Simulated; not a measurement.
# Be4Pr4Sb4, r2SCAN: a self-consistent calculation at fixed positions

Program: an electronic-structure code (development build), plane waves with its own PAW datasets. The cell is a known structure type with other elements put in, at an estimated volume. It was generated, and needn't be a real material.

## Input

Lengths are in Å, energies in eV and positions fractional. Keys for the starting density, mixing and convergence are left out.

```yaml
crystal:
  lattice:
    - [7.722012, 0.0, 0.0]
    - [0.0, 9.134575, 0.0]
    - [0.0, 0.0, 3.71975]
  atoms:
    - { symbol: Be, position: [0.825, 0.08, 0.25] }
    - { symbol: Be, position: [0.175, 0.92, 0.75] }
    - { symbol: Be, position: [0.325, 0.42, 0.25] }
    - { symbol: Be, position: [0.675, 0.58, 0.75] }
    - { symbol: Pr, position: [0.515, 0.835, 0.25] }
    - { symbol: Pr, position: [0.485, 0.165, 0.75] }
    - { symbol: Pr, position: [0.015, 0.665, 0.25] }
    - { symbol: Pr, position: [0.985, 0.335, 0.75] }
    - { symbol: Sb, position: [0.12, 0.145, 0.25] }
    - { symbol: Sb, position: [0.88, 0.855, 0.75] }
    - { symbol: Sb, position: [0.62, 0.355, 0.25] }
    - { symbol: Sb, position: [0.38, 0.645, 0.75] }
kpoints:
  mp_grid: { grid: [3, 2, 5], shift: [0.0, 0.5, 0.0] }
magnetization:
  spin_polarized: false
scf:
  occupations: { method: fermi_dirac }
  lower_state_search: standard
hamiltonian:
  pseudopotentials: { kind: paw }
  xc: r2scan
basis:
  ecutwfc: 500
```

## Result

- Free energy: -54157.4195 eV per cell, -4513.1183 eV per atom (its zero depends on the PAW datasets)
- Energy extrapolated to zero smearing: -54156.8237 eV per cell
- Valence electrons: 120
- k-points at the start of the run: 6
- Spin: not polarised

Electrons near each atom are the smooth valence density's integral over a sphere (radii in Å: Be 1.31, Pr 1.40, Sb 1.40). The spheres may overlap, only waves up to 11 Å⁻¹ are summed, and the values aren't ionic charges.

| Atom | Electrons |
|---|---|
| Be 1 | 1.64 |
| Be 2 | 1.64 |
| Be 3 | 1.64 |
| Be 4 | 1.64 |
| Pr 5 | 10.61 |
| Pr 6 | 10.61 |
| Pr 7 | 10.61 |
| Pr 8 | 10.61 |
| Sb 9 | 13.43 |
| Sb 10 | 13.43 |
| Sb 11 | 13.43 |
| Sb 12 | 13.43 |

Long-wave Fourier components of the smooth valence density, as its integral over the cell times exp(-iG·r), in electrons:

| h k l | d, Å | Re | Im |
|---|---|---|---|
| 1 1 0 | 5.897 | 4.62 | 0.00 |
| 1 -1 0 | 5.897 | 4.62 | 0.00 |
| 0 2 0 | 4.567 | -26.0 | 0.00 |
| 1 2 0 | 3.931 | -28.2 | 0.00 |
| 1 -2 0 | 3.931 | 28.2 | 0.00 |
| 2 0 0 | 3.861 | 30.2 | 0.00 |
| 2 1 0 | 3.556 | -26.6 | 0.00 |
| 2 -1 0 | 3.556 | 26.6 | 0.00 |
| 0 1 1 | 3.445 | -9.90 | 0.00 |
| 0 1 -1 | 3.445 | 9.90 | 0.00 |
| 1 1 1 | 3.146 | -12.4 | 0.00 |
| 1 1 -1 | 3.146 | 12.4 | 0.00 |
| 1 -1 1 | 3.146 | -12.4 | 0.00 |
| 1 -1 -1 | 3.146 | 12.4 | 0.00 |

This state isn't known to be the ground state.
